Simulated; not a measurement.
# Cu2Cl2O2, LDA +U: a self-consistent calculation at fixed positions

Program: an electronic-structure code (development build), plane waves with its own PAW datasets. The cell is a known structure type with other elements put in, then strained and with its atoms displaced. It was generated, and needn't be a real material.

## Input

Lengths are in Å, energies in eV and positions fractional. Keys for the starting density, mixing and convergence are left out.

```yaml
crystal:
  lattice:
    - [3.780622, -0.004208, -0.003496]
    - [-0.003673, 3.284555, 0.013083]
    - [-0.007315, 0.031358, 7.816683]
  atoms:
    - { symbol: Cu, position: [0.964777, 0.464753, 0.123237], spin: 1.0 }
    - { symbol: Cu, position: [0.492246, 0.977985, 0.88631], spin: 1.0 }
    - { symbol: Cl, position: [0.969868, 0.025402, 0.315131] }
    - { symbol: Cl, position: [0.519486, 0.482756, 0.666419] }
    - { symbol: O, position: [0.982888, 0.935176, 0.960297] }
    - { symbol: O, position: [0.539674, 0.552357, 0.028206] }
kpoints:
  mp_grid: { grid: [5, 6, 3], shift: [0.5, 0.0, 0.5] }
magnetization:
  spin_polarized: true
scf:
  occupations: { method: fermi_dirac }
hamiltonian:
  pseudopotentials: { kind: paw }
  xc: lda
  hubbard:
    projectors: all-electron-ortho-atomic
    sites: [{ species: Cu, l: d, u_eff: 5.8 }]
    double_counting: amf
basis:
  ecutwfc: 420
```

## Result

- Free energy: -16306.7614 eV per cell, -2717.7936 eV per atom (its zero depends on the PAW datasets)
- Energy extrapolated to zero smearing: -16306.7075 eV per cell
- Valence electrons: 64
- k-points at the start of the run: 46
- Spin: collinear
- Total spin moment of the cell: about 1.5 μB

Electrons near each atom are the smooth valence density's integral over a sphere (radii in Å: Cu 1.40, Cl 1.28, O 0.95). The spheres may overlap, only waves up to 11 Å⁻¹ are summed, and the values aren't ionic charges. The spin moments are the program's own, from other spheres that don't overlap.

| Atom | Electrons | Spin moment, μB |
|---|---|---|
| Cu 1 | 19.29 | 0.67 |
| Cu 2 | 19.20 | -0.15 |
| Cl 3 | 6.25 | 0.16 |
| Cl 4 | 6.11 | 0.12 |
| O 5 | 5.55 | 0.24 |
| O 6 | 5.63 | 0.24 |

Long-wave Fourier components of the smooth valence density, as its integral over the cell times exp(-iG·r), in electrons:

| h k l | d, Å | Re | Im |
|---|---|---|---|
| 0 0 1 | 7.816 | 32.0 | -0.70 |
| 0 0 2 | 3.908 | 6.14 | -0.19 |
| 1 0 0 | 3.781 | -0.28 | 5.80 |
| 1 0 -1 | 3.406 | -3.55 | 28.2 |
| 1 0 1 | 3.401 | 2.75 | -22.3 |
| 0 1 0 | 3.284 | 0.04 | 1.04 |
| 0 1 1 | 3.037 | -3.00 | 17.4 |
| 0 1 -1 | 3.019 | 4.80 | -11.9 |
| 1 0 -2 | 2.720 | -6.05 | 19.7 |
| 1 0 2 | 2.715 | 1.35 | -18.3 |
| 0 0 3 | 2.606 | -4.80 | 3.11 |
| 0 1 2 | 2.524 | -4.14 | 35.8 |
| 0 1 -2 | 2.505 | 5.68 | -29.6 |
| 1 -1 0 | 2.482 | -13.9 | 0.67 |

This state isn't known to be the ground state.
